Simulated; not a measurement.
# CaAl2Ge2, HSE06: a self-consistent calculation at fixed positions

Program: an electronic-structure code (development build), plane waves with its own PAW datasets. The cell is strained, with displaced atoms. It was generated, and needn't be a real material.

## Input

Lengths are in Å, energies in eV and positions fractional. Keys for the starting density, mixing and convergence are left out.

```yaml
crystal:
  lattice:
    - [4.23198, 0.089577, 0.024]
    - [-2.038414, 3.340938, -0.021022]
    - [0.041246, -0.017905, 7.143302]
  atoms:
    - { symbol: Ca, position: [0.985466, 0.99074, 0.006075] }
    - { symbol: Al, position: [0.317004, 0.692525, 0.642491] }
    - { symbol: Al, position: [0.686013, 0.388598, 0.368266] }
    - { symbol: Ge, position: [0.390653, 0.756319, 0.273545] }
    - { symbol: Ge, position: [0.702453, 0.320448, 0.733878] }
kpoints:
  mp_grid: { grid: [3, 3, 2], shift: [0, 0, 0] }
magnetization:
  spin_polarized: false
scf:
  occupations: { method: fermi_dirac, width: 0.0325 }
hamiltonian:
  pseudopotentials: { kind: paw }
  xc: hse06
basis:
  ecutwfc: 420
```

## Result

The hybrid ran on the mesh above. Its free energy and density were then corrected to a 5×5×3 mesh, by adding the change that a PBE run showed between the two meshes.

- Free energy: -11486.1822 eV per cell, -2297.2364 eV per atom (its zero depends on the PAW datasets)
- Valence electrons: 44
- k-points at the start of the run: 10
- Spin: not polarised

Electrons near each atom are the smooth valence density's integral over a sphere (radii in Å: Ca 1.40, Al 1.40, Ge 1.40). The spheres may overlap, only waves up to 11 Å⁻¹ are summed, and the values aren't ionic charges.

| Atom | Electrons |
|---|---|
| Ca 1 | 8.42 |
| Al 2 | 2.26 |
| Al 3 | 2.30 |
| Ge 4 | 13.36 |
| Ge 5 | 13.38 |

Long-wave Fourier components of the smooth valence density, as its integral over the cell times exp(-iG·r), in electrons:

| h k l | d, Å | Re | Im |
|---|---|---|---|
| 0 0 1 | 7.143 | 2.57 | -0.16 |
| 1 0 0 | 3.659 | -5.95 | 4.14 |
| 0 0 2 | 3.571 | -14.7 | 0.51 |
| 1 -1 0 | 3.517 | -9.50 | 0.78 |
| 0 1 0 | 3.383 | 1.24 | 1.57 |
| 1 0 1 | 3.266 | -7.46 | 5.06 |
| 1 0 -1 | 3.248 | 23.0 | -4.13 |
| 1 -1 1 | 3.171 | 21.4 | -1.31 |
| 1 -1 -1 | 3.140 | -5.51 | 1.07 |
| 0 1 -1 | 3.064 | -11.6 | 4.39 |
| 0 1 1 | 3.051 | 24.3 | -4.94 |
| 1 0 2 | 2.565 | 16.9 | -4.32 |
| 1 0 -2 | 2.547 | 10.8 | -0.61 |
| 1 -1 2 | 2.522 | 13.8 | -1.00 |

This state isn't known to be the ground state.
